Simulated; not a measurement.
# Ru4Th2, a composed functional: a self-consistent calculation at fixed positions

Program: an electronic-structure code (development build), plane waves with its own PAW datasets. The cell is strained, with displaced atoms. It was generated, and needn't be a real material.

## Input

Lengths are in Å, energies in eV and positions fractional. Keys for the starting density, mixing and convergence are left out.

```yaml
crystal:
  lattice:
    - [0.076267, 3.697835, 3.893823]
    - [3.892619, -0.006905, 3.976995]
    - [3.817089, 3.705477, 0.068626]
  atoms:
    - { symbol: Ru, position: [0.624124, 0.626293, 0.625508] }
    - { symbol: Ru, position: [0.116965, 0.63488, 0.621094] }
    - { symbol: Ru, position: [0.619885, 0.611034, 0.136733] }
    - { symbol: Ru, position: [0.623334, 0.11782, 0.62654] }
    - { symbol: Th, position: [0.010643, 0.993414, 0.99524] }
    - { symbol: Th, position: [0.249293, 0.244593, 0.253377] }
kpoints:
  mp_grid: { grid: [3, 2, 3], shift: [0, 0, 0] }
magnetization:
  spin_polarized: false
scf:
  occupations: { method: fermi_dirac }
hamiltonian:
  pseudopotentials: { kind: paw }
  xc: { exchange: pbesol, correlation: pbesol, exx: { coeff: 0.122 } }
basis:
  ecutwfc: 420
```

## Result

The hybrid ran on the mesh above. Its free energy and density were then corrected to a 4×4×4 mesh, by adding the change that a PBEsol run showed between the two meshes.

- Free energy: -49462.7907 eV per cell, -8243.7985 eV per atom (its zero depends on the PAW datasets)
- Valence electrons: 88
- k-points at the start of the run: 10
- Spin: not polarised

Electrons near each atom are the smooth valence density's integral over a sphere (radii in Å: Ru 1.40, Th 1.40). The spheres may overlap, only waves up to 11 Å⁻¹ are summed, and the values aren't ionic charges.

| Atom | Electrons |
|---|---|
| Ru 1 | 15.33 |
| Ru 2 | 15.34 |
| Ru 3 | 15.34 |
| Ru 4 | 15.34 |
| Th 5 | 8.70 |
| Th 6 | 8.69 |

Long-wave Fourier components of the smooth valence density, as its integral over the cell times exp(-iG·r), in electrons:

| h k l | d, Å | Re | Im |
|---|---|---|---|
| 0 1 0 | 4.455 | -10.3 | 11.4 |
| 1 1 1 | 4.444 | -10.0 | -11.8 |
| 0 0 1 | 4.343 | -11.8 | 10.3 |
| 1 0 0 | 4.331 | -10.8 | 10.4 |
| 1 1 0 | 3.899 | 0.86 | -0.32 |
| 0 1 1 | 3.814 | -1.16 | 0.36 |
| 1 0 1 | 3.705 | -0.34 | -0.18 |
| 1 2 1 | 2.782 | 6.19 | 0.37 |
| 0 1 -1 | 2.691 | 5.85 | -2.49 |
| 2 1 1 | 2.681 | 5.67 | 0.49 |
| 1 0 -1 | 2.675 | 5.70 | -1.11 |
| 1 1 2 | 2.658 | 5.55 | 1.04 |
| 1 -1 0 | 2.657 | 5.60 | -1.43 |
| 1 2 0 | 2.363 | 10.3 | 14.4 |

This state isn't known to be the ground state.
